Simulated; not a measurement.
# Li3BrO, a composed functional: a self-consistent calculation at fixed positions

Program: an electronic-structure code (development build), plane waves with its own PAW datasets. The cell matches entry 7223666 of the Crystallography Open Database, at 1.014 times its volume per atom.

## Input

Lengths are in Å, energies in eV and positions fractional. Keys for the starting density, mixing and convergence are left out.

```yaml
crystal:
  lattice:
    - [4.07485219, 0.0, 0.0]
    - [0.0, 4.07485219, 0.0]
    - [0.0, 0.0, 4.07485219]
  atoms:
    - { symbol: Li, position: [0.5, 0.0, 0.0] }
    - { symbol: Li, position: [0.0, 0.5, 0.0] }
    - { symbol: Li, position: [0.0, 0.0, 0.5] }
    - { symbol: Br, position: [0.5, 0.5, 0.5] }
    - { symbol: O, position: [0.0, 0.0, 0.0] }
kpoints:
  mp_grid: { grid: [5, 5, 5], shift: [0.5, 0.5, 0.5] }
magnetization:
  spin_polarized: false
scf:
  occupations: { method: fermi_dirac }
  lower_state_search: "off"
hamiltonian:
  pseudopotentials: { kind: paw }
  xc: { exchange: { pbe: 0.78, rpbe: 0.22 }, correlation: pbesol }
basis:
  ecutwfc: 420
```

## Result

- Free energy: -3982.1245 eV per cell, -796.4249 eV per atom (its zero depends on the PAW datasets)
- Energy extrapolated to zero smearing: -3982.1245 eV per cell
- Valence electrons: 22
- k-points at the start of the run: 10
- Spin: not polarised

Electrons near each atom are the smooth valence density's integral over a sphere (radii in Å: Li 1.40, Br 1.40, O 0.95). The spheres may overlap, only waves up to 11 Å⁻¹ are summed, and the values aren't ionic charges.

| Atom | Electrons |
|---|---|
| Li 1 | 2.95 |
| Li 2 | 2.95 |
| Li 3 | 2.95 |
| Br 4 | 6.13 |
| O 5 | 5.65 |

Long-wave Fourier components of the smooth valence density, as its integral over the cell times exp(-iG·r), in electrons:

| h k l | d, Å | Re | Im |
|---|---|---|---|
| 0 0 1 | 4.075 | 3.20 | 0.00 |
| 0 1 0 | 4.075 | 3.20 | 0.00 |
| 1 0 0 | 4.075 | 3.20 | 0.00 |
| 0 1 1 | 2.881 | 5.39 | 0.00 |
| 0 1 -1 | 2.881 | 5.39 | 0.00 |
| 1 0 1 | 2.881 | 5.39 | 0.00 |
| 1 0 -1 | 2.881 | 5.39 | 0.00 |
| 1 1 0 | 2.881 | 5.39 | 0.00 |
| 1 -1 0 | 2.881 | 5.39 | 0.00 |
| 1 1 1 | 2.353 | -2.79 | 0.00 |
| 1 1 -1 | 2.353 | -2.79 | 0.00 |
| 1 -1 1 | 2.353 | -2.79 | 0.00 |
| 1 -1 -1 | 2.353 | -2.79 | 0.00 |
| 0 0 2 | 2.037 | 8.42 | 0.00 |

This state isn't known to be the ground state.
